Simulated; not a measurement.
# ScPd, a composed functional: a self-consistent calculation at fixed positions

Program: an electronic-structure code (development build), plane waves with its own PAW datasets. The system is an isolated atom, molecule or cluster in a periodic box.

## Input

Lengths are in Å, energies in eV and positions fractional. Keys for the starting density, mixing and convergence are left out.

```yaml
crystal:
  lattice:
    - [13.570874, 0.0, 0.0]
    - [0.0, 13.570874, 0.0]
    - [0.0, 0.0, 13.570874]
  atoms:
    - { symbol: Sc, position: [0.5, 0.5, 0.352356104], spin: 1.0 }
    - { symbol: Pd, position: [0.5, 0.5, 0.647643896], spin: 2.0 }
kpoints:
  mp_grid: { grid: [1, 1, 1], shift: [0.0, 0.0, 0.0] }
magnetization:
  spin_polarized: true
scf:
  occupations: { method: gaussian, width: 0.1514 }
hamiltonian:
  pseudopotentials: { kind: paw }
  xc: { exchange: rpbe, correlation: lyp }
basis:
  ecutwfc: 420
```

## Result

- Free energy: -9113.6722 eV per cell, -4556.8361 eV per atom (its zero depends on the PAW datasets)
- Energy extrapolated to zero smearing: -9113.6456 eV per cell
- Valence electrons: 29
- k-points at the start of the run: 1
- Spin: collinear
- Total spin moment of the cell: about 1.0 μB

Electrons near each atom are the smooth valence density's integral over a sphere (radii in Å: Sc 1.40, Pd 1.40). The spheres may overlap, only waves up to 11 Å⁻¹ are summed, and the values aren't ionic charges. The spin moments are the program's own, from other spheres that don't overlap.

| Atom | Electrons | Spin moment, μB |
|---|---|---|
| Sc 1 | 9.23 | 1.05 |
| Pd 2 | 16.93 | -0.17 |

Long-wave Fourier components of the smooth valence density, as its integral over the cell times exp(-iG·r), in electrons:

| h k l | d, Å | Re | Im |
|---|---|---|---|
| 0 0 1 | 13.571 | -16.9 | 5.82 |
| 0 1 0 | 13.571 | -28.1 | 0.00 |
| 1 0 0 | 13.571 | -28.1 | 0.00 |
| 0 1 1 | 9.596 | 16.4 | -5.79 |
| 0 1 -1 | 9.596 | 16.4 | 5.79 |
| 1 0 1 | 9.596 | 16.4 | -5.79 |
| 1 0 -1 | 9.596 | 16.4 | 5.79 |
| 1 1 0 | 9.596 | 27.3 | 0.00 |
| 1 -1 0 | 9.596 | 27.3 | 0.00 |
| 1 1 1 | 7.835 | -16.0 | 5.74 |
| 1 1 -1 | 7.835 | -16.0 | -5.74 |
| 1 -1 1 | 7.835 | -16.0 | 5.74 |
| 1 -1 -1 | 7.835 | -16.0 | -5.74 |
| 0 0 2 | 6.785 | -7.10 | -6.83 |

This state isn't known to be the ground state.
